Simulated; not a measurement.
# F6NiCs2, r2SCAN: a self-consistent calculation at fixed positions

Program: an electronic-structure code (development build), plane waves with its own PAW datasets. The cell is a known structure type with other elements put in, then strained and with its atoms displaced. It was generated, and needn't be a real material.

## Input

Lengths are in Å, energies in eV and positions fractional. Keys for the starting density, mixing and convergence are left out.

```yaml
crystal:
  lattice:
    - [0.075428, 4.246585, 4.271313]
    - [4.253041, 0.024619, 4.322122]
    - [4.163851, 4.208203, 0.11381]
  atoms:
    - { symbol: F, position: [0.782556, 0.194606, 0.205206] }
    - { symbol: F, position: [0.190651, 0.82967, 0.179507] }
    - { symbol: F, position: [0.191873, 0.798687, 0.813067] }
    - { symbol: F, position: [0.799097, 0.213147, 0.805796] }
    - { symbol: F, position: [0.235475, 0.191896, 0.787543] }
    - { symbol: F, position: [0.786285, 0.802802, 0.220361] }
    - { symbol: Ni, position: [0.974431, 0.019443, 0.009499] }
    - { symbol: Cs, position: [0.251072, 0.250254, 0.255024] }
    - { symbol: Cs, position: [0.752454, 0.756195, 0.766575] }
kpoints:
  mp_grid: { grid: [4, 4, 4], shift: [0.0, 0.5, 0.0] }
magnetization:
  spin_polarized: false
scf:
  occupations: { method: fermi_dirac }
  lower_state_search: "off"
hamiltonian:
  pseudopotentials: { kind: paw }
  xc: r2scan
basis:
  ecutwfc: 500
```

## Result

- Free energy: -22078.3848 eV per cell, -2453.1539 eV per atom (its zero depends on the PAW datasets)
- Energy extrapolated to zero smearing: -22078.3847 eV per cell
- Valence electrons: 78
- k-points at the start of the run: 32
- Spin: not polarised

Electrons near each atom are the smooth valence density's integral over a sphere (radii in Å: F 0.96, Ni 1.38, Cs 1.40). The spheres may overlap, only waves up to 11 Å⁻¹ are summed, and the values aren't ionic charges.

| Atom | Electrons |
|---|---|
| F 1 | 6.95 |
| F 2 | 6.86 |
| F 3 | 6.78 |
| F 4 | 6.89 |
| F 5 | 6.71 |
| F 6 | 6.77 |
| Ni 7 | 22.32 |
| Cs 8 | 6.73 |
| Cs 9 | 6.73 |

Long-wave Fourier components of the smooth valence density, as the integral over the cell of the density times exp(-iG·r), in electrons:

| h k l | d, Å | Re | Im |
|---|---|---|---|
| 1 1 1 | 4.941 | 28.2 | -0.59 |
| 0 1 0 | 4.903 | 28.8 | -2.33 |
| 1 0 0 | 4.824 | 25.3 | 2.67 |
| 0 0 1 | 4.766 | 27.8 | -0.96 |
| 1 1 0 | 4.237 | 18.9 | 1.45 |
| 1 0 1 | 4.215 | 20.6 | 0.69 |
| 0 1 1 | 4.168 | 19.8 | -2.67 |
| 1 2 1 | 3.031 | 12.8 | -4.71 |
| 2 1 1 | 3.011 | 11.8 | 4.15 |
| 1 -1 0 | 2.969 | 12.0 | 0.90 |
| 0 1 -1 | 2.966 | 12.8 | 1.35 |
| 1 1 2 | 2.958 | 13.5 | -2.92 |
| 1 0 -1 | 2.915 | 10.4 | 2.27 |
| 2 2 1 | 2.588 | 12.9 | 1.17 |

This state isn't known to be the ground state. Spin polarisation was switched off, and a magnetic state may lie much lower.
